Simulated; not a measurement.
# Tl2Hg2, a composed functional: a self-consistent calculation at fixed positions

Program: an electronic-structure code (development build), plane waves with its own PAW datasets. The cell is a known structure type with other elements put in, at an estimated volume, with no exact symmetry. It was generated, and needn't be a real material.

## Input

Lengths are in Å, energies in eV and positions fractional. Keys for the starting density, mixing and convergence are left out.

```yaml
crystal:
  lattice:
    - [7.50304344, -0.08681962, -0.10550687]
    - [-0.04340931, 3.79260322, -0.00405963]
    - [-0.05275394, -0.00405963, 3.79831017]
  atoms:
    - { symbol: Tl, position: [0.258817, 0.454802, 0.438377] }
    - { symbol: Tl, position: [0.758178, 0.515537, 0.431488] }
    - { symbol: Hg, position: [0.004957, 0.978498, 0.023399] }
    - { symbol: Hg, position: [0.495648, 0.992681, 0.942432] }
kpoints:
  mp_grid: { grid: [3, 5, 5], shift: [0.5, 0.5, 0.5] }
magnetization:
  spin_polarized: false
scf:
  occupations: { method: fermi_dirac, width: 0.1376 }
  lower_state_search: "off"
hamiltonian:
  pseudopotentials: { kind: paw }
  xc: { exchange: r2scan, correlation: pbesol }
basis:
  ecutwfc: 500
```

## Result

- Free energy: -50629.9617 eV per cell, -12657.4904 eV per atom (its zero depends on the PAW datasets)
- Energy extrapolated to zero smearing: -50629.8970 eV per cell
- Valence electrons: 66
- k-points at the start of the run: 38
- Spin: not polarised

Electrons near each atom are the smooth valence density's integral over a sphere (radii in Å: Tl 1.40, Hg 1.40). The spheres may overlap, only waves up to 11 Å⁻¹ are summed, and the values aren't ionic charges.

| Atom | Electrons |
|---|---|
| Tl 1 | 11.26 |
| Tl 2 | 11.24 |
| Hg 3 | 18.58 |
| Hg 4 | 18.56 |

Long-wave Fourier components of the smooth valence density, as its integral over the cell times exp(-iG·r), in electrons:

| h k l | d, Å | Re | Im |
|---|---|---|---|
| 1 0 0 | 7.499 | -0.05 | -1.07 |
| 0 0 1 | 3.797 | 12.7 | -3.72 |
| 0 1 0 | 3.792 | 12.6 | 1.10 |
| 2 0 0 | 3.750 | 12.4 | 1.69 |
| 1 0 -1 | 3.426 | 0.40 | 6.30 |
| 1 -1 0 | 3.416 | 2.78 | -2.47 |
| 1 1 0 | 3.353 | -2.92 | 0.30 |
| 1 0 1 | 3.350 | 1.14 | -7.47 |
| 2 0 -1 | 2.706 | 32.9 | -8.52 |
| 2 -1 0 | 2.697 | 34.3 | -4.51 |
| 0 1 -1 | 2.687 | 33.0 | -4.05 |
| 0 1 1 | 2.680 | 32.2 | 10.1 |
| 2 1 0 | 2.636 | 33.8 | 1.77 |
| 2 0 1 | 2.631 | 32.3 | 5.70 |

This state isn't known to be the ground state.
